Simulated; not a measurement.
# Ge4Ca2Be4, LDA: a self-consistent calculation at fixed positions

Program: an electronic-structure code (development build), plane waves with its own PAW datasets. The cell is strained, with displaced atoms. It was generated, and needn't be a real material.

## Input

Lengths are in Å, energies in eV and positions fractional. Keys for the starting density, mixing and convergence are left out.

```yaml
crystal:
  lattice:
    - [3.973532, 0.0112, -0.012002]
    - [0.0112, 4.046703, -0.010805]
    - [-0.029617, -0.026662, 9.843568]
  atoms:
    - { symbol: Ge, position: [0.269298, 0.246398, 0.357076] }
    - { symbol: Ge, position: [0.729168, 0.76026, 0.629692] }
    - { symbol: Ca, position: [0.222786, 0.240751, 0.747436] }
    - { symbol: Ca, position: [0.726531, 0.747277, 0.249424] }
    - { symbol: Be, position: [0.250193, 0.240325, 0.110055] }
    - { symbol: Be, position: [0.729335, 0.728532, 0.886221] }
    - { symbol: Ge, position: [0.726699, 0.245995, 0.003114] }
    - { symbol: Ge, position: [0.240243, 0.773447, 0.021103] }
    - { symbol: Be, position: [0.752462, 0.264731, 0.4923] }
    - { symbol: Be, position: [0.248142, 0.749301, 0.493405] }
kpoints:
  mp_grid: { grid: [5, 5, 2], shift: [0.0, 0.5, 0.5] }
magnetization:
  spin_polarized: false
scf:
  occupations: { method: fermi_dirac }
  lower_state_search: "off"
hamiltonian:
  pseudopotentials: { kind: paw }
  xc: lda
basis:
  ecutwfc: 420
```

## Result

- Free energy: -20763.5859 eV per cell, -2076.3586 eV per atom (its zero depends on the PAW datasets)
- Energy extrapolated to zero smearing: -20763.5588 eV per cell
- Valence electrons: 84
- k-points at the start of the run: 25
- Spin: not polarised

Electrons near each atom are the smooth valence density's integral over a sphere (radii in Å: Ge 1.40, Ca 1.40, Be 1.31). The spheres may overlap, only waves up to 11 Å⁻¹ are summed, and the values aren't ionic charges.

| Atom | Electrons |
|---|---|
| Ge 1 | 13.16 |
| Ge 2 | 13.13 |
| Ca 3 | 8.50 |
| Ca 4 | 8.58 |
| Be 5 | 2.38 |
| Be 6 | 1.99 |
| Ge 7 | 13.22 |
| Ge 8 | 13.24 |
| Be 9 | 1.82 |
| Be 10 | 1.82 |

Long-wave Fourier components of the smooth valence density, as its integral over the cell times exp(-iG·r), in electrons:

| h k l | d, Å | Re | Im |
|---|---|---|---|
| 0 0 1 | 9.843 | 8.17 | -2.91 |
| 0 0 2 | 4.922 | 7.56 | -3.97 |
| 0 1 0 | 4.047 | 3.03 | -0.15 |
| 1 0 0 | 3.973 | -3.72 | -0.12 |
| 0 1 -1 | 3.750 | 4.49 | -1.28 |
| 0 1 1 | 3.736 | -1.99 | -0.31 |
| 1 0 -1 | 3.692 | 6.44 | -2.56 |
| 1 0 1 | 3.677 | -4.97 | 1.38 |
| 0 0 3 | 3.281 | 34.7 | -2.61 |
| 0 1 -2 | 3.134 | -19.2 | 2.12 |
| 0 1 2 | 3.118 | 21.6 | 0.15 |
| 1 0 -2 | 3.101 | -16.4 | 1.87 |
| 1 0 2 | 3.083 | 15.1 | 1.70 |
| 1 1 0 | 2.843 | -10.5 | -1.22 |

This state isn't known to be the ground state.
